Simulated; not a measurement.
# Zn6Sr3Sb6, PBE: a self-consistent calculation at fixed positions

Program: an electronic-structure code (development build), plane waves with its own PAW datasets. The cell is a slab in vacuum. It was generated, and needn't be a real material.

## Input

Lengths are in Å, energies in eV and positions fractional. Keys for the starting density, mixing and convergence are left out.

```yaml
crystal:
  lattice:
    - [4.442116, 0.0, 0.0]
    - [0.209994, -7.634684, 0.0]
    - [0.0, 0.0, 20.252939]
  atoms:
    - { symbol: Zn, position: [0.743082, 0.624693, 0.154715] }
    - { symbol: Zn, position: [0.278473, 0.633836, 0.355124] }
    - { symbol: Zn, position: [0.78824, 0.657052, 0.54071] }
    - { symbol: Zn, position: [0.726461, 0.363983, 0.028852] }
    - { symbol: Zn, position: [0.257771, 0.392949, 0.221437] }
    - { symbol: Zn, position: [0.786864, 0.388349, 0.418333] }
    - { symbol: Sr, position: [0.243732, 0.987518, 0.104381] }
    - { symbol: Sr, position: [0.781727, 0.008061, 0.293492] }
    - { symbol: Sr, position: [0.253837, 0.007464, 0.478355] }
    - { symbol: Sb, position: [0.756768, 0.264718, 0.160046] }
    - { symbol: Sb, position: [0.299678, 0.304351, 0.359249] }
    - { symbol: Sb, position: [0.771674, 0.285951, 0.543004] }
    - { symbol: Sb, position: [0.75941, 0.747251, 0.035357] }
    - { symbol: Sb, position: [0.268196, 0.721475, 0.225282] }
    - { symbol: Sb, position: [0.771135, 0.737624, 0.406615] }
kpoints:
  mp_grid: { grid: [4, 3, 1], shift: [0.0, 0.5, 0.0] }
magnetization:
  spin_polarized: false
scf:
  occupations: { method: gaussian, width: 0.0968 }
  lower_state_search: "off"
hamiltonian:
  pseudopotentials: { kind: paw }
  xc: pbe
basis:
  ecutwfc: 420
```

## Result

- Free energy: -69455.8773 eV per cell, -4630.3918 eV per atom (its zero depends on the PAW datasets)
- Energy extrapolated to zero smearing: -69455.8596 eV per cell
- Valence electrons: 192
- k-points at the start of the run: 7
- Spin: not polarised

Electrons near each atom are the smooth valence density's integral over a sphere (radii in Å: Zn 1.40, Sr 1.40, Sb 1.40). The spheres may overlap, only waves up to 11 Å⁻¹ are summed, and the values aren't ionic charges.

| Atom | Electrons |
|---|---|
| Zn 1 | 11.27 |
| Zn 2 | 11.43 |
| Zn 3 | 10.95 |
| Zn 4 | 10.90 |
| Zn 5 | 11.25 |
| Zn 6 | 11.38 |
| Sr 7 | 8.07 |
| Sr 8 | 8.05 |
| Sr 9 | 8.03 |
| Sb 10 | 13.25 |
| Sb 11 | 13.32 |
| Sb 12 | 13.05 |
| Sb 13 | 13.09 |
| Sb 14 | 13.30 |
| Sb 15 | 13.35 |

Long-wave Fourier components of the smooth valence density, as its integral over the cell times exp(-iG·r), in electrons:

| h k l | d, Å | Re | Im |
|---|---|---|---|
| 0 0 1 | 20.253 | -24.5 | -98.5 |
| 0 0 2 | 10.127 | 20.3 | -8.68 |
| 0 1 0 | 7.635 | -33.4 | 3.73 |
| 0 1 1 | 7.144 | 10.9 | 23.2 |
| 0 1 -1 | 7.144 | 1.51 | -11.3 |
| 0 0 3 | 6.751 | -13.5 | -19.4 |
| 0 1 2 | 6.096 | -3.69 | -1.71 |
| 0 1 -2 | 6.096 | 3.01 | 1.63 |
| 0 0 4 | 5.063 | -1.71 | -3.41 |
| 0 1 3 | 5.057 | 4.15 | 6.61 |
| 0 1 -3 | 5.057 | -5.28 | 7.57 |
| 1 0 0 | 4.440 | 1.33 | 36.2 |
| 1 0 1 | 4.337 | -12.8 | 6.87 |
| 1 0 -1 | 4.337 | 3.33 | -0.33 |

This state isn't known to be the ground state.
